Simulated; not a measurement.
# Tl4Yb2Mg4, a composed functional: a self-consistent calculation at fixed positions

Program: an electronic-structure code (development build), plane waves with its own PAW datasets. The cell is a slab in vacuum. It was generated, and needn't be a real material.

## Input

Lengths are in Å, energies in eV and positions fractional. Keys for the starting density, mixing and convergence are left out.

```yaml
crystal:
  lattice:
    - [4.898066, 0.0, 0.0]
    - [-0.373343, -7.598279, 0.0]
    - [0.0, 0.0, 24.05199259]
  atoms:
    - { symbol: Tl, position: [0.541667, 0.238103, 0.35340107] }
    - { symbol: Tl, position: [0.006053, 0.247317, 0.52500257] }
    - { symbol: Tl, position: [0.057539, 0.761576, 0.41336376] }
    - { symbol: Tl, position: [0.450008, 0.719275, 0.591397] }
    - { symbol: Yb, position: [0.506026, 0.97293, 0.47115725] }
    - { symbol: Yb, position: [0.910929, 0.973803, 0.64659893] }
    - { symbol: Mg, position: [0.530856, 0.631763, 0.35418018] }
    - { symbol: Mg, position: [0.976562, 0.631936, 0.53013375] }
    - { symbol: Mg, position: [0.041888, 0.360237, 0.41527121] }
    - { symbol: Mg, position: [0.480237, 0.319003, 0.57613057] }
kpoints:
  mp_grid: { grid: [4, 3, 1], shift: [0.0, 0.5, 0.0] }
magnetization:
  spin_polarized: false
scf:
  occupations: { method: gaussian, width: 0.0321 }
  lower_state_search: "off"
hamiltonian:
  pseudopotentials: { kind: paw }
  xc: { exchange: { slater: 0.32, pbe: 0.68 }, correlation: pbe }
efield:
  axis: 3
  dipole_correction: true
  amplitude: -0.092
basis:
  ecutwfc: 420
```

## Result

- Free energy: -80307.9522 eV per cell, -8030.7952 eV per atom (its zero depends on the PAW datasets)
- Energy extrapolated to zero smearing: -80307.9467 eV per cell
- Valence electrons: 140
- k-points at the start of the run: 7
- Spin: not polarised

Electrons near each atom are the smooth valence density's integral over a sphere (radii in Å: Tl 1.40, Yb 1.40, Mg 1.40). The spheres may overlap, only waves up to 11 Å⁻¹ are summed, and the values aren't ionic charges.

| Atom | Electrons |
|---|---|
| Tl 1 | 11.24 |
| Tl 2 | 11.41 |
| Tl 3 | 11.34 |
| Tl 4 | 11.33 |
| Yb 5 | 21.94 |
| Yb 6 | 21.92 |
| Mg 7 | 8.75 |
| Mg 8 | 8.84 |
| Mg 9 | 8.83 |
| Mg 10 | 8.84 |

Long-wave Fourier components of the smooth valence density, as its integral over the cell times exp(-iG·r), in electrons:

| h k l | d, Å | Re | Im |
|---|---|---|---|
| 0 0 1 | 24.052 | -113 | 0.32 |
| 0 0 2 | 12.026 | 51.8 | -0.08 |
| 0 0 3 | 8.017 | 4.25 | -0.99 |
| 0 1 0 | 7.598 | 21.0 | 5.32 |
| 0 1 1 | 7.245 | -21.2 | 11.7 |
| 0 1 -1 | 7.245 | -10.3 | -20.1 |
| 0 1 2 | 6.424 | 9.70 | -14.2 |
| 0 1 -2 | 6.424 | -0.27 | 15.9 |
| 0 0 4 | 6.013 | -25.3 | 2.50 |
| 0 1 3 | 5.515 | 3.57 | -1.39 |
| 0 1 -3 | 5.515 | -0.26 | 8.34 |
| 1 0 0 | 4.892 | -3.03 | 6.56 |
| 0 0 5 | 4.810 | 12.4 | -3.37 |
| 1 0 1 | 4.794 | -3.25 | 14.1 |

This state isn't known to be the ground state.
